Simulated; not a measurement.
# MgN2Be2, a composed functional: a self-consistent calculation at fixed positions

Program: an electronic-structure code (development build), plane waves with its own PAW datasets. The cell is strained, with displaced atoms. It was generated, and needn't be a real material.

## Input

Lengths are in Å, energies in eV and positions fractional. Keys for the starting density, mixing and convergence are left out.

```yaml
crystal:
  lattice:
    - [1.440761, 2.473682, -0.104831]
    - [-1.569331, 2.547913, -0.067692]
    - [-0.06394, -0.171488, 4.960735]
  atoms:
    - { symbol: Mg, position: [0.946795, 0.061074, 0.990252] }
    - { symbol: "N", position: [0.349036, 0.319784, 0.269368] }
    - { symbol: "N", position: [0.673949, 0.65684, 0.764119] }
    - { symbol: Be, position: [0.356277, 0.295037, 0.628079] }
    - { symbol: Be, position: [0.70575, 0.691324, 0.380943] }
kpoints:
  mp_grid: { grid: [7, 7, 4], shift: [0.5, 0.5, 0.0] }
magnetization:
  spin_polarized: false
scf:
  occupations: { method: fermi_dirac, width: 0.1118 }
  lower_state_search: "off"
hamiltonian:
  pseudopotentials: { kind: paw }
  xc: { exchange: r2scan, correlation: pbe }
basis:
  ecutwfc: 500
```

## Result

- Free energy: -2888.2172 eV per cell, -577.6434 eV per atom (its zero depends on the PAW datasets)
- Energy extrapolated to zero smearing: -2888.2172 eV per cell
- Valence electrons: 24
- k-points at the start of the run: 99
- Spin: not polarised

Electrons near each atom are the smooth valence density's integral over a sphere (radii in Å: Mg 1.40, N 1.02, Be 1.31). The spheres may overlap, only waves up to 11 Å⁻¹ are summed, and the values aren't ionic charges.

| Atom | Electrons |
|---|---|
| Mg 1 | 10.16 |
| N 2 | 5.18 |
| N 3 | 5.19 |
| Be 4 | 3.35 |
| Be 5 | 3.30 |

Long-wave Fourier components of the smooth valence density, as the integral over the cell of the density times exp(-iG·r), in electrons:

| h k l | d, Å | Re | Im |
|---|---|---|---|
| 0 0 1 | 4.950 | 6.62 | 0.58 |
| 0 1 0 | 2.638 | 2.86 | -2.79 |
| 1 0 0 | 2.521 | 2.76 | 2.46 |
| 1 1 0 | 2.504 | 3.15 | -0.27 |
| 0 0 2 | 2.475 | 0.67 | 2.07 |
| 0 1 -1 | 2.340 | 10.3 | -1.86 |
| 0 1 1 | 2.317 | 1.67 | -1.85 |
| 1 0 -1 | 2.301 | 10.6 | 1.90 |
| 1 1 -1 | 2.300 | 2.08 | -1.27 |
| 1 0 1 | 2.195 | 1.83 | 3.05 |
| 1 1 1 | 2.174 | 10.4 | -0.38 |
| 1 1 -2 | 1.825 | 7.03 | -0.52 |
| 1 0 -2 | 1.820 | 7.07 | 1.34 |
| 0 1 -2 | 1.816 | 6.33 | -2.15 |

This state isn't known to be the ground state.
